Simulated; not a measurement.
# C4Au2K2Ba4, r2SCAN: a self-consistent calculation at fixed positions

Program: an electronic-structure code (development build), plane waves with its own PAW datasets. The cell is a known structure type with other elements put in, at an estimated volume. It was generated, and needn't be a real material.

## Input

Lengths are in Å, energies in eV and positions fractional. Keys for the starting density, mixing and convergence are left out.

```yaml
crystal:
  lattice:
    - [11.237173, 0.0, 0.0]
    - [0.0, 5.995496, 0.0]
    - [0.0, 0.0, 4.382673]
  atoms:
    - { symbol: C, position: [0.1442, 0.753, 0.0] }
    - { symbol: C, position: [0.8558, 0.247, 0.0] }
    - { symbol: C, position: [0.6442, 0.747, 0.5] }
    - { symbol: C, position: [0.3558, 0.253, 0.5] }
    - { symbol: Au, position: [0.0, 0.0, 0.0] }
    - { symbol: Au, position: [0.5, 0.5, 0.5] }
    - { symbol: K, position: [0.0, 0.5, 0.5] }
    - { symbol: K, position: [0.5, 0.0, 0.0] }
    - { symbol: Ba, position: [0.2648, 0.3996, 0.0] }
    - { symbol: Ba, position: [0.7352, 0.6004, 0.0] }
    - { symbol: Ba, position: [0.7648, 0.1004, 0.5] }
    - { symbol: Ba, position: [0.2352, 0.8996, 0.5] }
kpoints:
  mp_grid: { grid: [2, 3, 4], shift: [0.0, 0.0, 0.5] }
magnetization:
  spin_polarized: false
scf:
  occupations: { method: fermi_dirac }
  lower_state_search: "off"
hamiltonian:
  pseudopotentials: { kind: paw }
  xc: r2scan
basis:
  ecutwfc: 500
```

## Result

- Free energy: -54268.7470 eV per cell, -4522.3956 eV per atom (its zero depends on the PAW datasets)
- Energy extrapolated to zero smearing: -54268.6506 eV per cell
- Valence electrons: 112
- k-points at the start of the run: 8
- Spin: not polarised

Electrons near each atom are the smooth valence density's integral over a sphere (radii in Å: C 1.06, Au 1.40, K 1.40, Ba 1.40). The spheres may overlap, only waves up to 11 Å⁻¹ are summed, and the values aren't ionic charges.

| Atom | Electrons |
|---|---|
| C 1 | 3.56 |
| C 2 | 3.56 |
| C 3 | 3.56 |
| C 4 | 3.56 |
| Au 5 | 17.91 |
| Au 6 | 17.91 |
| K 7 | 7.87 |
| K 8 | 7.87 |
| Ba 9 | 7.55 |
| Ba 10 | 7.55 |
| Ba 11 | 7.55 |
| Ba 12 | 7.55 |

Long-wave Fourier components of the smooth valence density, as its integral over the cell times exp(-iG·r), in electrons:

| h k l | d, Å | Re | Im |
|---|---|---|---|
| 2 0 0 | 5.619 | 16.2 | 0.00 |
| 1 1 0 | 5.290 | 20.1 | 0.00 |
| 1 -1 0 | 5.290 | 20.1 | 0.00 |
| 2 1 0 | 4.100 | 15.1 | 0.00 |
| 2 -1 0 | 4.100 | -15.1 | 0.00 |
| 1 0 1 | 4.083 | 22.4 | 0.00 |
| 1 0 -1 | 4.083 | 22.4 | 0.00 |
| 0 1 1 | 3.538 | 23.6 | 0.00 |
| 0 1 -1 | 3.538 | 23.6 | 0.00 |
| 1 1 1 | 3.375 | -1.18 | 0.00 |
| 1 1 -1 | 3.375 | -1.18 | 0.00 |
| 1 -1 1 | 3.375 | 1.18 | 0.00 |
| 1 -1 -1 | 3.375 | 1.18 | 0.00 |
| 3 1 0 | 3.177 | 10.5 | 0.00 |

This state isn't known to be the ground state.
